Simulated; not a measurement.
# Si2CaCu2, a composed functional: a self-consistent calculation at fixed positions

Program: an electronic-structure code (development build), plane waves with its own PAW datasets. The cell is strained, with displaced atoms. It was generated, and needn't be a real material.

## Input

Lengths are in Å, energies in eV and positions fractional. Keys for the starting density, mixing and convergence are left out.

```yaml
crystal:
  lattice:
    - [-0.020607, 4.061538, -0.027806]
    - [3.957169, -0.020607, 0.052254]
    - [1.90361, 2.05488, -4.904669]
  atoms:
    - { symbol: Si, position: [0.378742, 0.379911, 0.244416] }
    - { symbol: Si, position: [0.616737, 0.624475, 0.765656] }
    - { symbol: Ca, position: [0.988175, 0.999112, 0.01352] }
    - { symbol: Cu, position: [0.748192, 0.250377, 0.503016] }
    - { symbol: Cu, position: [0.255726, 0.733452, 0.502101] }
kpoints:
  mp_grid: { grid: [5, 5, 4], shift: [0.5, 0.5, 0.5] }
magnetization:
  spin_polarized: false
scf:
  occupations: { method: fermi_dirac }
  lower_state_search: "off"
hamiltonian:
  pseudopotentials: { kind: paw }
  xc: { exchange: r2scan, correlation: pbesol }
basis:
  ecutwfc: 500
```

## Result

- Free energy: -16381.6273 eV per cell, -3276.3255 eV per atom (its zero depends on the PAW datasets)
- Energy extrapolated to zero smearing: -16381.6015 eV per cell
- Valence electrons: 56
- k-points at the start of the run: 50
- Spin: not polarised

Electrons near each atom are the smooth valence density's integral over a sphere (radii in Å: Si 1.40, Ca 1.40, Cu 1.40). The spheres may overlap, only waves up to 11 Å⁻¹ are summed, and the values aren't ionic charges.

| Atom | Electrons |
|---|---|
| Si 1 | 3.67 |
| Si 2 | 3.62 |
| Ca 3 | 8.52 |
| Cu 4 | 18.81 |
| Cu 5 | 18.82 |

Long-wave Fourier components of the smooth valence density, as its integral over the cell times exp(-iG·r), in electrons:

| h k l | d, Å | Re | Im |
|---|---|---|---|
| 0 0 1 | 4.915 | -26.1 | -0.12 |
| 1 0 1 | 3.772 | 4.64 | -0.04 |
| 1 0 0 | 3.736 | 3.18 | 0.47 |
| 0 1 0 | 3.704 | 2.33 | -0.02 |
| 0 1 1 | 3.637 | 5.69 | -0.34 |
| 1 -1 0 | 2.848 | -21.2 | 2.23 |
| 1 1 1 | 2.820 | -21.2 | -0.73 |
| 1 0 2 | 2.567 | 5.14 | -0.48 |
| 0 1 -1 | 2.557 | 6.93 | 0.53 |
| 1 0 -1 | 2.533 | 6.15 | 0.79 |
| 1 -1 1 | 2.495 | 31.1 | -2.18 |
| 0 1 2 | 2.492 | 3.70 | -0.85 |
| 0 0 2 | 2.458 | 29.7 | -1.56 |
| 1 1 0 | 2.456 | 30.9 | 1.38 |

This state isn't known to be the ground state.
